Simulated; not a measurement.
# BaF6In, PBE: a self-consistent calculation at fixed positions

Program: an electronic-structure code (development build), plane waves with its own PAW datasets. The cell is a known structure type with other elements put in, then strained and with its atoms displaced. It was generated, and needn't be a real material.

## Input

Lengths are in Å, energies in eV and positions fractional. Keys for the starting density, mixing and convergence are left out.

```yaml
crystal:
  lattice:
    - [3.770552, 2.181573, 2.454482]
    - [-3.824526, 2.204067, 2.517608]
    - [-0.007507, -4.367279, 2.469719]
  atoms:
    - { symbol: Ba, position: [0.492787, 0.502532, 0.500054] }
    - { symbol: F, position: [0.259188, 0.901115, 0.257737] }
    - { symbol: F, position: [0.25478, 0.25195, 0.893529] }
    - { symbol: F, position: [0.898792, 0.254934, 0.254402] }
    - { symbol: F, position: [0.74191, 0.107207, 0.738643] }
    - { symbol: F, position: [0.101932, 0.745739, 0.742115] }
    - { symbol: F, position: [0.742403, 0.736027, 0.109381] }
    - { symbol: In, position: [0.00291, 0.996006, 0.006484] }
kpoints:
  mp_grid: { grid: [4, 4, 4], shift: [0.5, 0.5, 0.5] }
magnetization:
  spin_polarized: false
scf:
  occupations: { method: fermi_dirac }
  lower_state_search: "off"
hamiltonian:
  pseudopotentials: { kind: paw }
  xc: pbe
basis:
  ecutwfc: 420
```

## Result

- Free energy: -16399.4516 eV per cell, -2049.9314 eV per atom (its zero depends on the PAW datasets)
- Energy extrapolated to zero smearing: -16399.3449 eV per cell
- Valence electrons: 65
- k-points at the start of the run: 32
- Spin: not polarised

Electrons near each atom are the smooth valence density's integral over a sphere (radii in Å: Ba 1.40, F 0.96, In 1.40). The spheres may overlap, only waves up to 11 Å⁻¹ are summed, and the values aren't ionic charges.

| Atom | Electrons |
|---|---|
| Ba 1 | 7.26 |
| F 2 | 6.77 |
| F 3 | 6.73 |
| F 4 | 6.74 |
| F 5 | 6.70 |
| F 6 | 6.74 |
| F 7 | 6.73 |
| In 8 | 13.18 |

Long-wave Fourier components of the smooth valence density, as its integral over the cell times exp(-iG·r), in electrons:

| h k l | d, Å | Re | Im |
|---|---|---|---|
| 0 1 0 | 4.975 | 13.1 | 0.06 |
| 0 0 1 | 4.909 | 12.6 | -0.51 |
| 1 0 0 | 4.890 | 13.0 | -0.49 |
| 0 1 -1 | 3.800 | 9.73 | 0.26 |
| 1 -1 0 | 3.797 | 10.4 | -0.61 |
| 1 0 -1 | 3.780 | 10.1 | 0.19 |
| 0 1 1 | 3.252 | 13.5 | -0.20 |
| 1 1 0 | 3.243 | 13.4 | -0.58 |
| 1 0 1 | 3.217 | 13.6 | -0.32 |
| 1 -1 -1 | 3.013 | 13.1 | -0.21 |
| 1 1 -1 | 3.007 | 13.6 | -0.68 |
| 1 -1 1 | 2.994 | 13.4 | -1.34 |
| 0 2 0 | 2.487 | -8.15 | -0.57 |
| 1 1 1 | 2.480 | -20.7 | -0.49 |

This state isn't known to be the ground state.
